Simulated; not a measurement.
# CuO2Bi2, r2SCAN: a self-consistent calculation at fixed positions

Program: an electronic-structure code (development build), plane waves with its own PAW datasets. The cell is a known structure type with other elements put in, at an estimated volume. It was generated, and needn't be a real material.

## Input

Lengths are in Å, energies in eV and positions fractional. Keys for the starting density, mixing and convergence are left out.

```yaml
crystal:
  lattice:
    - [0.0, 3.6249248, 0.0]
    - [3.6249248, 0.0, 0.0]
    - [1.8124619, 1.8124619, -6.63506041]
  atoms:
    - { symbol: Cu, position: [0.0, 0.0, 0.0] }
    - { symbol: O, position: [0.0, 0.5, 0.0] }
    - { symbol: O, position: [0.5, 0.0, 0.0] }
    - { symbol: Bi, position: [0.25, 0.75, 0.5] }
    - { symbol: Bi, position: [0.75, 0.25, 0.5] }
kpoints:
  mp_grid: { grid: [5, 5, 3], shift: [0.5, 0.5, 0.0] }
magnetization:
  spin_polarized: false
scf:
  occupations: { method: fermi_dirac, width: 0.0109 }
  lower_state_search: "off"
hamiltonian:
  pseudopotentials: { kind: paw }
  xc: r2scan
basis:
  ecutwfc: 500
```

## Result

- Free energy: -32579.3825 eV per cell, -6515.8765 eV per atom (its zero depends on the PAW datasets)
- Energy extrapolated to zero smearing: -32579.3820 eV per cell
- Valence electrons: 61
- k-points at the start of the run: 24
- Spin: not polarised

Electrons near each atom are the smooth valence density's integral over a sphere (radii in Å: Cu 1.40, O 0.95, Bi 1.40). The spheres may overlap, only waves up to 11 Å⁻¹ are summed, and the values aren't ionic charges.

| Atom | Electrons |
|---|---|
| Cu 1 | 19.83 |
| O 2 | 5.57 |
| O 3 | 5.57 |
| Bi 4 | 13.43 |
| Bi 5 | 13.43 |

Long-wave Fourier components of the smooth valence density, as its integral over the cell times exp(-iG·r), in electrons:

| h k l | d, Å | Re | Im |
|---|---|---|---|
| 0 0 1 | 6.635 | 3.57 | 0.00 |
| 0 1 0 | 3.497 | 15.2 | 0.00 |
| 0 1 1 | 3.497 | 15.1 | 0.00 |
| 1 0 0 | 3.497 | 15.2 | 0.00 |
| 1 0 1 | 3.497 | 15.1 | 0.00 |
| 0 0 2 | 3.317 | 42.0 | 0.00 |
| 0 1 2 | 2.804 | 13.9 | 0.00 |
| 0 1 -1 | 2.804 | 13.9 | 0.00 |
| 1 0 2 | 2.804 | 13.9 | 0.00 |
| 1 0 -1 | 2.804 | 13.9 | 0.00 |
| 1 1 1 | 2.563 | -7.56 | 0.00 |
| 1 -1 0 | 2.563 | -7.57 | 0.00 |
| 1 -1 1 | 2.391 | 17.3 | 0.00 |
| 1 -1 -1 | 2.391 | 17.3 | 0.00 |

This state isn't known to be the ground state.
